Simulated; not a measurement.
# Si2S2Zr2, PBEsol: a self-consistent calculation at fixed positions

Program: an electronic-structure code (development build), plane waves with its own PAW datasets. The cell is a known structure type with other elements put in, at an estimated volume. It was generated, and needn't be a real material.

## Input

Lengths are in Å, energies in eV and positions fractional. Keys for the starting density, mixing and convergence are left out.

```yaml
crystal:
  lattice:
    - [3.524367, 0.0, 0.0]
    - [0.0, 3.524367, 0.0]
    - [0.0, 0.0, 8.130163]
  atoms:
    - { symbol: Si, position: [0.0, 0.0, 0.0] }
    - { symbol: Si, position: [0.5, 0.5, 0.0] }
    - { symbol: S, position: [0.5, 0.0, 0.6219] }
    - { symbol: S, position: [0.0, 0.5, 0.3781] }
    - { symbol: Zr, position: [0.5, 0.0, 0.2574] }
    - { symbol: Zr, position: [0.0, 0.5, 0.7426] }
kpoints:
  mp_grid: { grid: [5, 5, 3], shift: [0.0, 0.0, 0.0] }
magnetization:
  spin_polarized: false
scf:
  occupations: { method: fermi_dirac }
  lower_state_search: "off"
hamiltonian:
  pseudopotentials: { kind: paw }
  xc: pbesol
basis:
  ecutwfc: 420
```

## Result

- Free energy: -11277.8897 eV per cell, -1879.6483 eV per atom (its zero depends on the PAW datasets)
- Energy extrapolated to zero smearing: -11277.8589 eV per cell
- Valence electrons: 44
- k-points at the start of the run: 12
- Spin: not polarised

Electrons near each atom are the smooth valence density's integral over a sphere (radii in Å: Si 1.40, S 1.32, Zr 1.40). The spheres may overlap, only waves up to 11 Å⁻¹ are summed, and the values aren't ionic charges.

| Atom | Electrons |
|---|---|
| Si 1 | 3.73 |
| Si 2 | 3.73 |
| S 3 | 5.40 |
| S 4 | 5.40 |
| Zr 5 | 10.15 |
| Zr 6 | 10.15 |

Long-wave Fourier components of the smooth valence density, as its integral over the cell times exp(-iG·r), in electrons:

| h k l | d, Å | Re | Im |
|---|---|---|---|
| 0 0 1 | 8.130 | -1.93 | 0.00 |
| 0 0 2 | 4.065 | -11.4 | 0.00 |
| 0 1 1 | 3.234 | 0.00 | -8.73 |
| 0 1 -1 | 3.234 | 0.00 | 8.73 |
| 1 0 1 | 3.234 | 0.00 | 8.73 |
| 1 0 -1 | 3.234 | 0.00 | -8.73 |
| 0 0 3 | 2.710 | 5.60 | 0.00 |
| 0 1 2 | 2.663 | 0.00 | -3.32 |
| 0 1 -2 | 2.663 | 0.00 | 3.32 |
| 1 0 2 | 2.663 | 0.00 | 3.32 |
| 1 0 -2 | 2.663 | 0.00 | -3.32 |
| 1 1 0 | 2.492 | -11.6 | 0.00 |
| 1 -1 0 | 2.492 | -11.6 | 0.00 |
| 1 1 1 | 2.383 | 3.48 | 0.00 |

This state isn't known to be the ground state.
